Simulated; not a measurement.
# Na4Ag2As2, r2SCAN: a self-consistent calculation at fixed positions

Program: an electronic-structure code (development build), plane waves with its own PAW datasets. The cell is strained, with displaced atoms. It was generated, and needn't be a real material.

## Input

Lengths are in Å, energies in eV and positions fractional. Keys for the starting density, mixing and convergence are left out.

```yaml
crystal:
  lattice:
    - [4.427461, 3.587133, 0.09835]
    - [4.498845, -3.672388, -0.088123]
    - [-0.006503, -0.141628, -5.477251]
  atoms:
    - { symbol: Na, position: [0.643553, 0.975683, 0.712947] }
    - { symbol: Na, position: [0.326672, 0.058238, 0.201281] }
    - { symbol: Na, position: [0.96256, 0.663478, 0.259438] }
    - { symbol: Na, position: [0.076654, 0.297443, 0.769052] }
    - { symbol: Ag, position: [0.50236, 0.477669, 0.987623] }
    - { symbol: Ag, position: [0.47703, 0.461194, 0.508204] }
    - { symbol: As, position: [0.220083, 0.770809, 0.739337] }
    - { symbol: As, position: [0.787705, 0.204668, 0.239594] }
kpoints:
  mp_grid: { grid: [3, 3, 4], shift: [0.5, 0.5, 0.0] }
magnetization:
  spin_polarized: false
scf:
  occupations: { method: fermi_dirac }
  lower_state_search: "off"
hamiltonian:
  pseudopotentials: { kind: paw }
  xc: r2scan
basis:
  ecutwfc: 500
```

## Result

- Free energy: -30894.6915 eV per cell, -3861.8364 eV per atom (its zero depends on the PAW datasets)
- Energy extrapolated to zero smearing: -30894.6909 eV per cell
- Valence electrons: 104
- k-points at the start of the run: 19
- Spin: not polarised

Electrons near each atom are the smooth valence density's integral over a sphere (radii in Å: Na 1.40, Ag 1.40, As 1.40). The spheres may overlap, only waves up to 11 Å⁻¹ are summed, and the values aren't ionic charges.

| Atom | Electrons |
|---|---|
| Na 1 | 8.28 |
| Na 2 | 8.29 |
| Na 3 | 8.25 |
| Na 4 | 8.28 |
| Ag 5 | 18.33 |
| Ag 6 | 18.21 |
| As 7 | 14.19 |
| As 8 | 14.18 |

Long-wave Fourier components of the smooth valence density, as the integral over the cell of the density times exp(-iG·r), in electrons:

| h k l | d, Å | Re | Im |
|---|---|---|---|
| 0 1 0 | 5.682 | -18.5 | -8.42 |
| 1 0 0 | 5.575 | -21.4 | -4.93 |
| 0 0 1 | 5.472 | 0.98 | 2.26 |
| 1 1 0 | 4.463 | 33.0 | 9.39 |
| 0 1 1 | 4.019 | -13.0 | -3.78 |
| 1 0 -1 | 3.989 | -16.3 | 4.49 |
| 0 1 -1 | 3.868 | 13.1 | -0.77 |
| 1 0 1 | 3.826 | 16.5 | -4.21 |
| 1 -1 0 | 3.626 | 2.28 | -2.19 |
| 1 1 -1 | 3.463 | -0.18 | -8.66 |
| 1 1 1 | 3.453 | 0.54 | -5.13 |
| 1 -1 -1 | 3.097 | 17.1 | -3.92 |
| 1 -1 1 | 2.953 | -15.5 | -0.78 |
| 0 2 0 | 2.841 | 7.52 | 1.89 |

This state isn't known to be the ground state.
